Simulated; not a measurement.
# CoO2H2, PBE with spin-orbit coupling: a self-consistent calculation at fixed positions

Program: an electronic-structure code (development build), plane waves with its own PAW datasets. The cell matches entry 1548810 of the Crystallography Open Database, at 0.979 times its volume per atom.

## Input

Lengths are in Å, energies in eV and positions fractional. Keys for the starting density, mixing and convergence are left out.

```yaml
crystal:
  lattice:
    - [3.16301095, 0.0, 0.0]
    - [-1.58150548, 2.73925088, 0.0]
    - [0.0, 0.0, 4.6194256]
  atoms:
    - { symbol: Co, position: [0.0, 0.0, 0.0], spin: 3, spin_axis: [-0.83978, -0.38668, -0.38112] }
    - { symbol: O, position: [0.3333, 0.6667, 0.2246] }
    - { symbol: O, position: [0.6667, 0.3333, 0.7754] }
    - { symbol: H, position: [0.3333, 0.6667, 0.429] }
    - { symbol: H, position: [0.6667, 0.3333, 0.571] }
kpoints:
  mp_grid: { grid: [7, 7, 4], shift: [0.0, 0.0, 0.0] }
magnetization:
  noncollinear: true
  spin_orbit: true
scf:
  occupations: { method: fermi_dirac }
hamiltonian:
  pseudopotentials: { kind: paw_fr }
  xc: pbe
basis:
  ecutwfc: 420
```

## Result

- Free energy: -6292.0145 eV per cell, -1258.4029 eV per atom (its zero depends on the PAW datasets)
- Energy extrapolated to zero smearing: -6291.9797 eV per cell
- Valence electrons: 31
- k-points at the start of the run: 99
- Spin: spinor wavefunctions
- Total spin moment of the cell: about (0.0, 2.2, -2.0) μB

Electrons near each atom are the smooth valence density's integral over a sphere (radii in Å: Co 1.39, O 0.95, H 0.66). The spheres may overlap, only waves up to 11 Å⁻¹ are summed, and the values aren't ionic charges. The spin moments are the program's own, under a smooth weight round each atom that overlaps its neighbours', so an atom can show some of a neighbour's spin and they needn't add up to the total.

| Atom | Electrons | Spin moment (x, y, z), μB |
|---|---|---|
| Co 1 | 16.52 | -0.02, 1.84, -1.75 |
| O 2 | 5.89 | 0.00, 0.23, -0.22 |
| O 3 | 5.89 | 0.00, 0.23, -0.22 |
| H 4 | 1.12 | 0.00, 0.08, -0.08 |
| H 5 | 1.12 | 0.00, 0.08, -0.08 |

Long-wave Fourier components of the smooth valence density, as its integral over the cell times exp(-iG·r), in electrons:

| h k l | d, Å | Re | Im |
|---|---|---|---|
| 0 0 1 | 4.619 | 15.0 | 0.00 |
| 0 1 0 | 2.739 | 7.26 | 0.00 |
| 1 -1 0 | 2.739 | 7.23 | 0.00 |
| 1 0 0 | 2.739 | 7.24 | 0.00 |
| 0 1 1 | 2.356 | 17.3 | 0.00 |
| 0 1 -1 | 2.356 | 4.05 | 0.00 |
| 1 -1 1 | 2.356 | 17.3 | 0.00 |
| 1 -1 -1 | 2.356 | 3.99 | 0.00 |
| 1 0 1 | 2.356 | 3.99 | 0.00 |
| 1 0 -1 | 2.356 | 17.3 | 0.00 |
| 0 0 2 | 2.310 | 4.13 | 0.00 |
| 0 1 2 | 1.766 | 11.6 | 0.00 |
| 0 1 -2 | 1.766 | 9.94 | 0.00 |
| 1 -1 2 | 1.766 | 11.7 | 0.00 |

This state isn't known to be the ground state.
